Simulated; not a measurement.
# N6Sr2NiW, a composed functional +U: a self-consistent calculation at fixed positions

Program: an electronic-structure code (development build), plane waves with its own PAW datasets. The cell is a known structure type with other elements put in, then strained and with its atoms displaced. It was generated, and needn't be a real material.

## Input

Lengths are in Å, energies in eV and positions fractional. Keys for the starting density, mixing and convergence are left out.

```yaml
crystal:
  lattice:
    - [0.033964, 5.43323, 0.004965]
    - [5.413897, 0.033964, 0.002568]
    - [2.72194, 2.729749, -4.239597]
  atoms:
    - { symbol: "N", position: [0.219761, 0.257145, 0.537065] }
    - { symbol: "N", position: [0.775576, 0.752889, 0.480797] }
    - { symbol: Sr, position: [0.742133, 0.237684, 0.49975] }
    - { symbol: Sr, position: [0.296832, 0.75086, 0.49047] }
    - { symbol: "N", position: [0.249993, 0.183782, 0.033805] }
    - { symbol: "N", position: [0.234593, 0.706637, 0.981587] }
    - { symbol: "N", position: [0.698838, 0.757413, 0.012989] }
    - { symbol: "N", position: [0.809618, 0.286604, 0.993585] }
    - { symbol: Ni, position: [0.557028, 0.525366, 0.986833] }
    - { symbol: W, position: [0.996703, 0.014677, 0.999456] }
kpoints:
  mp_grid: { grid: [4, 4, 4], shift: [0.0, 0.0, 0.0] }
magnetization:
  spin_polarized: false
scf:
  occupations: { method: tetrahedron }
  lower_state_search: "off"
hamiltonian:
  pseudopotentials: { kind: paw }
  xc: { exchange: { rpbe: 0.41, pbe: 0.59 }, correlation: pbe }
  hubbard:
    projectors: all-electron-ortho-atomic
    sites:
      - { species: Ni, l: d, u_eff: 2.99 }
      - { species: W, l: d, u_eff: 1.08 }
basis:
  ecutwfc: 420
```

## Result

- Free energy: -25626.5989 eV per cell, -2562.6599 eV per atom (its zero depends on the PAW datasets)
- Valence electrons: 82
- k-points at the start of the run: 36
- Spin: not polarised

Electrons near each atom are the smooth valence density's integral over a sphere (radii in Å: N 1.02, Sr 1.40, Ni 1.38, W 1.40). The spheres may overlap, only waves up to 11 Å⁻¹ are summed, and the values aren't ionic charges.

| Atom | Electrons |
|---|---|
| N 1 | 4.73 |
| N 2 | 4.70 |
| Sr 3 | 8.13 |
| Sr 4 | 8.16 |
| N 5 | 4.88 |
| N 6 | 4.64 |
| N 7 | 5.06 |
| N 8 | 5.05 |
| Ni 9 | 18.83 |
| W 10 | 13.80 |

Eigenvalues of the Hubbard occupation matrices (for one spin):

- Ni 9 3d: 0.62 0.76 0.90 0.93 0.98
- W 10 5d: 0.41 0.41 0.43 0.46 0.46

Long-wave Fourier components of the smooth valence density, as its integral over the cell times exp(-iG·r), in electrons:

| h k l | d, Å | Re | Im |
|---|---|---|---|
| 1 0 0 | 4.579 | -4.62 | 5.46 |
| 1 0 1 | 4.572 | -2.51 | 4.15 |
| 0 1 0 | 4.566 | -5.02 | 1.85 |
| 0 1 1 | 4.562 | -4.98 | -0.09 |
| 0 0 1 | 4.243 | 20.3 | 0.78 |
| 1 1 1 | 3.859 | 17.8 | -8.69 |
| 1 -1 0 | 3.811 | 19.1 | 1.44 |
| 1 1 0 | 2.858 | 19.9 | -10.6 |
| 1 1 2 | 2.852 | 20.4 | -4.55 |
| 1 -1 -1 | 2.836 | 21.5 | -2.86 |
| 1 -1 1 | 2.834 | 21.1 | -2.21 |
| 2 0 1 | 2.716 | 19.4 | -9.04 |
| 0 2 1 | 2.707 | 21.9 | -6.03 |
| 1 0 -1 | 2.511 | -5.25 | 4.60 |

This state isn't known to be the ground state.
